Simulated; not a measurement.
# BeTe, a composed functional: a self-consistent calculation at fixed positions

Program: an electronic-structure code (development build), plane waves with its own PAW datasets. The cell matches entry 9008838 of the Crystallography Open Database, at 1.049 times its volume per atom.

## Input

Lengths are in Å, energies in eV and positions fractional. Keys for the starting density, mixing and convergence are left out.

```yaml
crystal:
  lattice:
    - [0.0, 2.81435, 2.81435]
    - [2.81435, 0.0, 2.81435]
    - [2.81435, 2.81435, 0.0]
  atoms:
    - { symbol: Be, position: [0.0, 0.0, 0.0] }
    - { symbol: Te, position: [0.25, 0.25, 0.25] }
kpoints:
  mp_grid: { grid: [6, 6, 6], shift: [0.0, 0.0, 0.0] }
magnetization:
  spin_polarized: false
scf:
  occupations: { method: methfessel_paxton, width: 0.0409 }
  lower_state_search: "off"
hamiltonian:
  pseudopotentials: { kind: paw }
  xc: { exchange: { b88: 0.42, slater: 0.58 }, correlation: pbe }
basis:
  ecutwfc: 420
```

## Result

- Free energy: -6955.0469 eV per cell, -3477.5234 eV per atom (its zero depends on the PAW datasets)
- Energy extrapolated to zero smearing: -6955.0469 eV per cell
- Valence electrons: 18
- k-points at the start of the run: 16
- Spin: not polarised

Electrons near each atom are the smooth valence density's integral over a sphere (radii in Å: Be 1.31, Te 1.40). The spheres may overlap, only waves up to 11 Å⁻¹ are summed, and the values aren't ionic charges.

| Atom | Electrons |
|---|---|
| Be 1 | 1.91 |
| Te 2 | 14.27 |

Long-wave Fourier components of the smooth valence density, as its integral over the cell times exp(-iG·r), in electrons:

| h k l | d, Å | Re | Im |
|---|---|---|---|
| 0 0 1 | 3.250 | 0.66 | -10.0 |
| 0 1 0 | 3.250 | 0.66 | -10.0 |
| 1 0 0 | 3.250 | 0.66 | -10.0 |
| 1 1 1 | 3.250 | 0.66 | 10.0 |
| 0 1 1 | 2.814 | -8.44 | 0.00 |
| 1 0 1 | 2.814 | -8.44 | 0.00 |
| 1 1 0 | 2.814 | -8.44 | 0.00 |
| 1 2 1 | 1.990 | 5.96 | 0.00 |
| 2 1 1 | 1.990 | 5.96 | 0.00 |
| 0 1 -1 | 1.990 | 5.96 | 0.00 |
| 1 0 -1 | 1.990 | 5.96 | 0.00 |
| 1 1 2 | 1.990 | 5.96 | 0.00 |
| 1 -1 0 | 1.990 | 5.96 | 0.00 |
| 1 1 -1 | 1.697 | -0.10 | -4.66 |

This state isn't known to be the ground state.
